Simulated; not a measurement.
# Ru4Ho2, r2SCAN: a self-consistent calculation at fixed positions

Program: an electronic-structure code (development build), plane waves with its own PAW datasets. The cell is a known structure type with other elements put in, at an estimated volume. It was generated, and needn't be a real material.

## Input

Lengths are in Å, energies in eV and positions fractional. Keys for the starting density, mixing and convergence are left out.

```yaml
crystal:
  lattice:
    - [0.0, 3.767653, 3.767653]
    - [3.767653, 0.0, 3.767653]
    - [3.767653, 3.767653, 0.0]
  atoms:
    - { symbol: Ru, position: [0.625, 0.625, 0.625] }
    - { symbol: Ru, position: [0.125, 0.625, 0.625] }
    - { symbol: Ru, position: [0.625, 0.625, 0.125] }
    - { symbol: Ru, position: [0.625, 0.125, 0.625] }
    - { symbol: Ho, position: [0.0, 0.0, 0.0] }
    - { symbol: Ho, position: [0.25, 0.25, 0.25] }
kpoints:
  mp_grid: { grid: [4, 4, 4], shift: [0.0, 0.0, 0.0] }
magnetization:
  spin_polarized: false
scf:
  occupations: { method: fermi_dirac }
  lower_state_search: "off"
hamiltonian:
  pseudopotentials: { kind: paw }
  xc: r2scan
basis:
  ecutwfc: 500
```

## Result

- Free energy: -46219.6598 eV per cell, -7703.2766 eV per atom (its zero depends on the PAW datasets)
- Energy extrapolated to zero smearing: -46219.2213 eV per cell
- Valence electrons: 106
- k-points at the start of the run: 8
- Spin: not polarised

Electrons near each atom are the smooth valence density's integral over a sphere (radii in Å: Ru 1.40, Ho 1.40). The spheres may overlap, only waves up to 11 Å⁻¹ are summed, and the values aren't ionic charges.

| Atom | Electrons |
|---|---|
| Ru 1 | 15.27 |
| Ru 2 | 15.27 |
| Ru 3 | 15.27 |
| Ru 4 | 15.27 |
| Ho 5 | 19.01 |
| Ho 6 | 19.01 |

Long-wave Fourier components of the smooth valence density, as the integral over the cell of the density times exp(-iG·r), in electrons:

| h k l | d, Å | Re | Im |
|---|---|---|---|
| 0 1 0 | 4.351 | -1.01 | 1.01 |
| 1 0 0 | 4.351 | -1.01 | 1.01 |
| 1 1 1 | 4.351 | -1.01 | -1.01 |
| 0 0 1 | 4.351 | -1.01 | 1.01 |
| 1 2 1 | 2.664 | 24.6 | 0.00 |
| 2 1 1 | 2.664 | 24.6 | 0.00 |
| 0 1 -1 | 2.664 | 24.6 | 0.00 |
| 1 0 -1 | 2.664 | 24.6 | 0.00 |
| 1 1 2 | 2.664 | 24.6 | 0.00 |
| 1 -1 0 | 2.664 | 24.6 | 0.00 |
| 0 1 2 | 2.272 | 20.7 | 20.7 |
| 0 2 1 | 2.272 | 20.7 | 20.7 |
| 1 0 2 | 2.272 | 20.7 | 20.7 |
| 1 1 -1 | 2.272 | 20.7 | -20.7 |

A later search on this cell and these settings reached a state 50 meV per atom lower, so the state above isn't the ground state. Spin polarisation was switched off, and a magnetic state may lie much lower.
